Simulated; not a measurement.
# Ga8RuEu2, PBE: a self-consistent calculation at fixed positions

Program: an electronic-structure code (development build), plane waves with its own PAW datasets. The cell is a known structure type with other elements put in, then strained and with its atoms displaced. It was generated, and needn't be a real material.

## Input

Lengths are in Å, energies in eV and positions fractional. Keys for the starting density, mixing and convergence are left out.

```yaml
crystal:
  lattice:
    - [4.49778, -0.108864, -0.070996]
    - [-0.108864, 4.484681, -0.00697]
    - [-0.182894, -0.017957, 11.285071]
  atoms:
    - { symbol: Ga, position: [0.938609, 0.477583, 0.857377] }
    - { symbol: Ga, position: [0.509664, 0.986619, 0.895588] }
    - { symbol: Ga, position: [0.964038, 0.45699, 0.122709] }
    - { symbol: Ga, position: [0.489983, 0.941217, 0.101929] }
    - { symbol: Ga, position: [0.954803, 0.494817, 0.481629] }
    - { symbol: Ga, position: [0.508853, 0.947823, 0.520041] }
    - { symbol: Ru, position: [0.950596, 0.98686, 0.001357] }
    - { symbol: Eu, position: [0.977429, 0.038842, 0.712966] }
    - { symbol: Eu, position: [0.040745, 0.979727, 0.307006] }
    - { symbol: Ga, position: [0.451486, 0.452373, 0.701341] }
    - { symbol: Ga, position: [0.525744, 0.464127, 0.281038] }
kpoints:
  mp_grid: { grid: [4, 4, 2], shift: [0.0, 0.5, 0.0] }
magnetization:
  spin_polarized: false
scf:
  occupations: { method: fermi_dirac }
  lower_state_search: "off"
hamiltonian:
  pseudopotentials: { kind: paw }
  xc: pbe
basis:
  ecutwfc: 420
```

## Result

- Free energy: -53665.9104 eV per cell, -4878.7191 eV per atom (its zero depends on the PAW datasets)
- Energy extrapolated to zero smearing: -53665.1203 eV per cell
- Valence electrons: 154
- k-points at the start of the run: 16
- Spin: not polarised

Electrons near each atom are the smooth valence density's integral over a sphere (radii in Å: Ga 1.40, Ru 1.40, Eu 1.40). The spheres may overlap, only waves up to 11 Å⁻¹ are summed, and the values aren't ionic charges.

| Atom | Electrons |
|---|---|
| Ga 1 | 12.06 |
| Ga 2 | 12.28 |
| Ga 3 | 12.04 |
| Ga 4 | 12.19 |
| Ga 5 | 11.79 |
| Ga 6 | 11.80 |
| Ru 7 | 15.31 |
| Eu 8 | 14.93 |
| Eu 9 | 14.78 |
| Ga 10 | 11.88 |
| Ga 11 | 11.87 |

Long-wave Fourier components of the smooth valence density, as its integral over the cell times exp(-iG·r), in electrons:

| h k l | d, Å | Re | Im |
|---|---|---|---|
| 0 0 1 | 11.281 | 11.8 | 1.47 |
| 0 0 2 | 5.640 | -3.11 | 0.06 |
| 1 0 0 | 4.492 | 14.7 | 11.0 |
| 0 1 0 | 4.481 | 16.0 | -2.56 |
| 1 0 -1 | 4.220 | 8.80 | 6.65 |
| 0 1 -1 | 4.170 | 7.74 | -2.17 |
| 0 1 1 | 4.158 | 18.7 | 2.81 |
| 1 0 1 | 4.128 | 5.03 | 4.79 |
| 0 0 3 | 3.760 | 0.35 | -4.29 |
| 1 0 -2 | 3.570 | 4.90 | 0.07 |
| 0 1 -2 | 3.516 | 17.1 | 10.9 |
| 0 1 2 | 3.501 | 15.6 | 10.9 |
| 1 0 2 | 3.460 | -0.63 | 14.8 |
| 1 -1 0 | 3.252 | -7.61 | 2.48 |

This state isn't known to be the ground state.
